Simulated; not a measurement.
# Ca2Mo2O8, PBE: a self-consistent calculation at fixed positions

Program: an electronic-structure code (development build), plane waves with its own PAW datasets. The cell is strained, with displaced atoms. It was generated, and needn't be a real material.

## Input

Lengths are in Å, energies in eV and positions fractional. Keys for the starting density, mixing and convergence are left out.

```yaml
crystal:
  lattice:
    - [0.100398, 5.271539, -0.014695]
    - [5.450872, 0.100398, -0.043002]
    - [2.822675, 2.702043, -5.88454]
  atoms:
    - { symbol: Ca, position: [0.87735, 0.600092, 0.747137] }
    - { symbol: Ca, position: [0.113871, 0.372065, 0.243388] }
    - { symbol: Mo, position: [0.358039, 0.104974, 0.768595] }
    - { symbol: Mo, position: [0.640033, 0.880609, 0.246922] }
    - { symbol: O, position: [0.715707, 0.356601, 0.576222] }
    - { symbol: O, position: [0.866958, 0.733372, 0.069326] }
    - { symbol: O, position: [0.217953, 0.068153, 0.586713] }
    - { symbol: O, position: [0.558868, 0.200079, 0.089038] }
    - { symbol: O, position: [0.304806, 0.658497, 0.410441] }
    - { symbol: O, position: [0.136633, 0.275452, 0.895396] }
    - { symbol: O, position: [0.759405, 0.938809, 0.418224] }
    - { symbol: O, position: [0.451452, 0.793367, 0.922405] }
kpoints:
  mp_grid: { grid: [4, 4, 3], shift: [0.5, 0.0, 0.0] }
magnetization:
  spin_polarized: false
scf:
  occupations: { method: fermi_dirac }
  lower_state_search: "off"
hamiltonian:
  pseudopotentials: { kind: paw }
  xc: pbe
basis:
  ecutwfc: 420
```

## Result

- Free energy: -18094.8862 eV per cell, -1507.9072 eV per atom (its zero depends on the PAW datasets)
- Energy extrapolated to zero smearing: -18094.8862 eV per cell
- Valence electrons: 96
- k-points at the start of the run: 24
- Spin: not polarised

Electrons near each atom are the smooth valence density's integral over a sphere (radii in Å: Ca 1.40, Mo 1.40, O 0.95). The spheres may overlap, only waves up to 11 Å⁻¹ are summed, and the values aren't ionic charges.

| Atom | Electrons |
|---|---|
| Ca 1 | 8.40 |
| Ca 2 | 8.36 |
| Mo 3 | 14.22 |
| Mo 4 | 14.38 |
| O 5 | 5.61 |
| O 6 | 5.73 |
| O 7 | 5.70 |
| O 8 | 5.75 |
| O 9 | 5.69 |
| O 10 | 5.87 |
| O 11 | 5.82 |
| O 12 | 5.75 |

Long-wave Fourier components of the smooth valence density, as its integral over the cell times exp(-iG·r), in electrons:

| h k l | d, Å | Re | Im |
|---|---|---|---|
| 0 0 1 | 5.855 | 1.48 | 0.40 |
| 0 1 1 | 4.969 | 10.3 | -0.57 |
| 0 1 0 | 4.910 | 10.1 | -0.07 |
| 1 0 1 | 4.814 | 10.1 | 0.64 |
| 1 0 0 | 4.796 | -6.94 | 0.84 |
| 1 1 1 | 3.860 | 4.21 | 0.25 |
| 1 -1 0 | 3.718 | -1.62 | 1.03 |
| 1 1 2 | 3.245 | 29.8 | 0.63 |
| 1 1 0 | 3.201 | -28.4 | -2.98 |
| 0 1 2 | 3.197 | -9.25 | 3.29 |
| 0 1 -1 | 3.150 | -9.06 | 0.77 |
| 1 -1 -1 | 3.149 | -26.0 | -0.90 |
| 1 0 2 | 3.144 | 8.76 | 0.07 |
| 1 0 -1 | 3.129 | -11.3 | -2.17 |

This state isn't known to be the ground state.
